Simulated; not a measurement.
# Lu2Sr2Cu2S6, PBE: a self-consistent calculation at fixed positions

Program: an electronic-structure code (development build), plane waves with its own PAW datasets. The cell is strained, with displaced atoms. It was generated, and needn't be a real material.

## Input

Lengths are in Å, energies in eV and positions fractional. Keys for the starting density, mixing and convergence are left out.

```yaml
crystal:
  lattice:
    - [3.760954, 0.030525, -0.00746]
    - [1.829939, -6.305338, 0.052997]
    - [0.019114, 0.087787, -10.145813]
  atoms:
    - { symbol: Lu, position: [0.02436, 0.989926, 0.999287] }
    - { symbol: Lu, position: [0.985629, 0.985749, 0.5061] }
    - { symbol: Sr, position: [0.800251, 0.533654, 0.7548] }
    - { symbol: Sr, position: [0.26257, 0.486382, 0.259484] }
    - { symbol: Cu, position: [0.43229, 0.032747, 0.741309] }
    - { symbol: Cu, position: [0.510568, 0.966004, 0.237064] }
    - { symbol: S, position: [0.330722, 0.28436, 0.956055] }
    - { symbol: S, position: [0.625857, 0.759246, 0.431871] }
    - { symbol: S, position: [0.600153, 0.73273, 0.044382] }
    - { symbol: S, position: [0.340376, 0.287126, 0.550548] }
    - { symbol: S, position: [0.115839, 0.814776, 0.757951] }
    - { symbol: S, position: [0.933652, 0.124431, 0.241404] }
kpoints:
  mp_grid: { grid: [5, 3, 2], shift: [0.0, 0.0, 0.5] }
magnetization:
  spin_polarized: false
scf:
  occupations: { method: fermi_dirac }
  lower_state_search: "off"
hamiltonian:
  pseudopotentials: { kind: paw }
  xc: pbe
basis:
  ecutwfc: 420
```

## Result

- Free energy: -55233.3200 eV per cell, -4602.7767 eV per atom (its zero depends on the PAW datasets)
- Energy extrapolated to zero smearing: -55233.3199 eV per cell
- Valence electrons: 144
- k-points at the start of the run: 15
- Spin: not polarised

Electrons near each atom are the smooth valence density's integral over a sphere (radii in Å: Lu 1.40, Sr 1.40, Cu 1.40, S 1.32). The spheres may overlap, only waves up to 11 Å⁻¹ are summed, and the values aren't ionic charges.

| Atom | Electrons |
|---|---|
| Lu 1 | 23.13 |
| Lu 2 | 23.04 |
| Sr 3 | 8.20 |
| Sr 4 | 8.02 |
| Cu 5 | 18.70 |
| Cu 6 | 19.12 |
| S 7 | 5.37 |
| S 8 | 5.58 |
| S 9 | 5.51 |
| S 10 | 5.37 |
| S 11 | 5.72 |
| S 12 | 5.74 |

Long-wave Fourier components of the smooth valence density, as its integral over the cell times exp(-iG·r), in electrons:

| h k l | d, Å | Re | Im |
|---|---|---|---|
| 0 0 1 | 10.145 | 1.24 | 0.50 |
| 0 1 0 | 6.319 | 66.7 | 5.79 |
| 0 1 -1 | 5.407 | -2.87 | 1.26 |
| 0 1 1 | 5.322 | 3.54 | -0.86 |
| 0 0 2 | 5.072 | 0.02 | -4.11 |
| 0 1 -2 | 3.990 | 15.6 | 7.21 |
| 0 1 2 | 3.922 | 12.5 | -5.46 |
| 1 0 0 | 3.620 | 5.81 | -9.25 |
| 1 1 0 | 3.589 | 0.68 | -3.65 |
| 1 0 1 | 3.419 | 3.07 | 0.29 |
| 1 0 -1 | 3.401 | -4.13 | -8.37 |
| 1 1 -1 | 3.385 | -4.78 | -4.58 |
| 1 1 1 | 3.382 | 5.87 | -7.99 |
| 0 0 3 | 3.381 | -0.01 | 1.48 |

This state isn't known to be the ground state.
